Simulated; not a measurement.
# O6Cr2, r2SCAN: a self-consistent calculation at fixed positions

Program: an electronic-structure code (development build), plane waves with its own PAW datasets. The cell is strained, with displaced atoms. It was generated, and needn't be a real material.

## Input

Lengths are in Å, energies in eV and positions fractional. Keys for the starting density, mixing and convergence are left out.

```yaml
crystal:
  lattice:
    - [2.44447849, 4.36686418, 0.01151595]
    - [2.45199367, -4.37107012, 0.01451017]
    - [-0.0312107, 0.00200956, -5.84937005]
  atoms:
    - { symbol: O, position: [0.13896961, 0.45519534, 0.74258591], spin: 0.0 }
    - { symbol: O, position: [0.46295745, 0.14332229, 0.25801706], spin: 0.0 }
    - { symbol: Cr, position: [0.9028754, 0.0911776, 0.75570734], spin: 3.0 }
    - { symbol: Cr, position: [0.10644978, 0.90229562, 0.24780589], spin: 3.0 }
    - { symbol: O, position: [0.88268511, 0.88702054, 0.99871781], spin: 0.0 }
    - { symbol: O, position: [0.88399131, 0.88513689, 0.49658631], spin: 0.0 }
    - { symbol: O, position: [0.65044835, 0.2045929, 0.74803032], spin: 0.0 }
    - { symbol: O, position: [0.21238541, 0.65552532, 0.24699516], spin: 0.0 }
kpoints:
  mp_grid: { grid: [4, 4, 3], shift: [0.5, 0.5, 0.0] }
magnetization:
  spin_polarized: true
scf:
  occupations: { method: cold, width: 0.0543 }
hamiltonian:
  pseudopotentials: { kind: paw }
  xc: r2scan
basis:
  ecutwfc: 500
```

## Result

- Free energy: -10171.4420 eV per cell, -1271.4303 eV per atom (its zero depends on the PAW datasets)
- Energy extrapolated to zero smearing: -10171.4420 eV per cell
- Valence electrons: 64
- k-points at the start of the run: 24
- Spin: collinear, with every site's spin moment under 0.01 μB

Electrons near each atom are the smooth valence density's integral over a sphere (radii in Å: O 0.95, Cr 1.40). The spheres may overlap, only waves up to 11 Å⁻¹ are summed, and the values aren't ionic charges.

| Atom | Electrons |
|---|---|
| O 1 | 5.67 |
| O 2 | 5.71 |
| Cr 3 | 16.24 |
| Cr 4 | 16.37 |
| O 5 | 5.75 |
| O 6 | 5.69 |
| O 7 | 5.60 |
| O 8 | 5.67 |

Long-wave Fourier components of the smooth valence density, as the integral over the cell of the density times exp(-iG·r), in electrons:

| h k l | d, Å | Re | Im |
|---|---|---|---|
| 0 0 1 | 5.849 | 0.07 | -0.04 |
| 1 -1 0 | 4.369 | 3.58 | -0.04 |
| 0 1 0 | 4.274 | 22.7 | 1.03 |
| 1 0 0 | 4.268 | 21.6 | 0.49 |
| 1 -1 1 | 3.501 | -23.8 | 1.29 |
| 1 -1 -1 | 3.499 | 24.5 | -0.55 |
| 0 1 -1 | 3.467 | -16.8 | 3.60 |
| 1 0 -1 | 3.463 | 18.2 | -3.85 |
| 0 1 1 | 3.435 | 17.6 | -3.13 |
| 1 0 1 | 3.433 | -17.2 | 4.31 |
| 0 0 2 | 2.925 | -26.4 | 0.43 |
| 1 -2 0 | 2.505 | 7.21 | -13.4 |
| 2 -1 0 | 2.501 | 6.77 | 14.4 |
| 1 1 0 | 2.448 | 15.5 | 17.5 |

This state isn't known to be the ground state.
